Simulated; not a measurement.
# Li2Ni2F8, PBE: a self-consistent calculation at fixed positions

Program: an electronic-structure code (development build), plane waves with its own PAW datasets. The cell is a known structure type with other elements put in, then strained and with its atoms displaced. It was generated, and needn't be a real material.

## Input

Lengths are in Å, energies in eV and positions fractional. Keys for the starting density, mixing and convergence are left out.

```yaml
crystal:
  lattice:
    - [0.108326, 4.847171, 0.033632]
    - [4.956275, 0.108326, -0.020483]
    - [2.551957, 2.445474, -4.797086]
  atoms:
    - { symbol: Li, position: [0.242158, 0.248106, 0.501354] }
    - { symbol: Li, position: [0.778955, 0.719378, 0.516269] }
    - { symbol: Ni, position: [0.474178, 0.966259, 0.988445] }
    - { symbol: Ni, position: [0.010679, 0.525562, 0.002074] }
    - { symbol: F, position: [0.742477, 0.283434, 0.756629] }
    - { symbol: F, position: [0.277965, 0.41917, 0.736939] }
    - { symbol: F, position: [0.472045, 0.983365, 0.743583] }
    - { symbol: F, position: [0.933675, 0.816181, 0.740821] }
    - { symbol: F, position: [0.699099, 0.542848, 0.244008] }
    - { symbol: F, position: [0.196124, 0.743415, 0.246128] }
    - { symbol: F, position: [0.005108, 0.19699, 0.305242] }
    - { symbol: F, position: [0.544417, 0.032537, 0.281642] }
kpoints:
  mp_grid: { grid: [4, 4, 4], shift: [0.0, 0.5, 0.0] }
magnetization:
  spin_polarized: false
scf:
  occupations: { method: fermi_dirac }
  lower_state_search: "off"
hamiltonian:
  pseudopotentials: { kind: paw }
  xc: pbe
basis:
  ecutwfc: 420
```

## Result

- Free energy: -18550.7644 eV per cell, -1545.8970 eV per atom (its zero depends on the PAW datasets)
- Energy extrapolated to zero smearing: -18550.5701 eV per cell
- Valence electrons: 98
- k-points at the start of the run: 32
- Spin: not polarised

Electrons near each atom are the smooth valence density's integral over a sphere (radii in Å: Li 1.40, Ni 1.38, F 0.96). The spheres may overlap, only waves up to 11 Å⁻¹ are summed, and the values aren't ionic charges.

| Atom | Electrons |
|---|---|
| Li 1 | 3.10 |
| Li 2 | 3.20 |
| Ni 3 | 21.80 |
| Ni 4 | 19.24 |
| F 5 | 6.80 |
| F 6 | 6.70 |
| F 7 | 7.15 |
| F 8 | 6.75 |
| F 9 | 6.80 |
| F 10 | 6.95 |
| F 11 | 6.71 |
| F 12 | 6.66 |

Long-wave Fourier components of the smooth valence density, as its integral over the cell times exp(-iG·r), in electrons:

| h k l | d, Å | Re | Im |
|---|---|---|---|
| 0 0 1 | 4.803 | 22.7 | 1.58 |
| 0 1 1 | 4.418 | 1.47 | 9.22 |
| 0 1 0 | 4.386 | 3.33 | 3.42 |
| 1 0 0 | 4.349 | -0.76 | -0.37 |
| 1 0 1 | 4.301 | -1.22 | -5.98 |
| 1 1 1 | 3.542 | -36.7 | -6.30 |
| 1 -1 0 | 3.389 | -33.6 | -3.18 |
| 1 1 0 | 2.856 | -28.0 | 0.07 |
| 1 1 2 | 2.845 | -24.5 | -5.95 |
| 1 -1 -1 | 2.789 | -29.5 | -3.90 |
| 1 -1 1 | 2.749 | -28.7 | -0.33 |
| 0 1 2 | 2.700 | 1.45 | 10.8 |
| 1 0 -1 | 2.688 | -0.97 | 0.13 |
| 0 1 -1 | 2.678 | -4.42 | 5.25 |

This state isn't known to be the ground state.
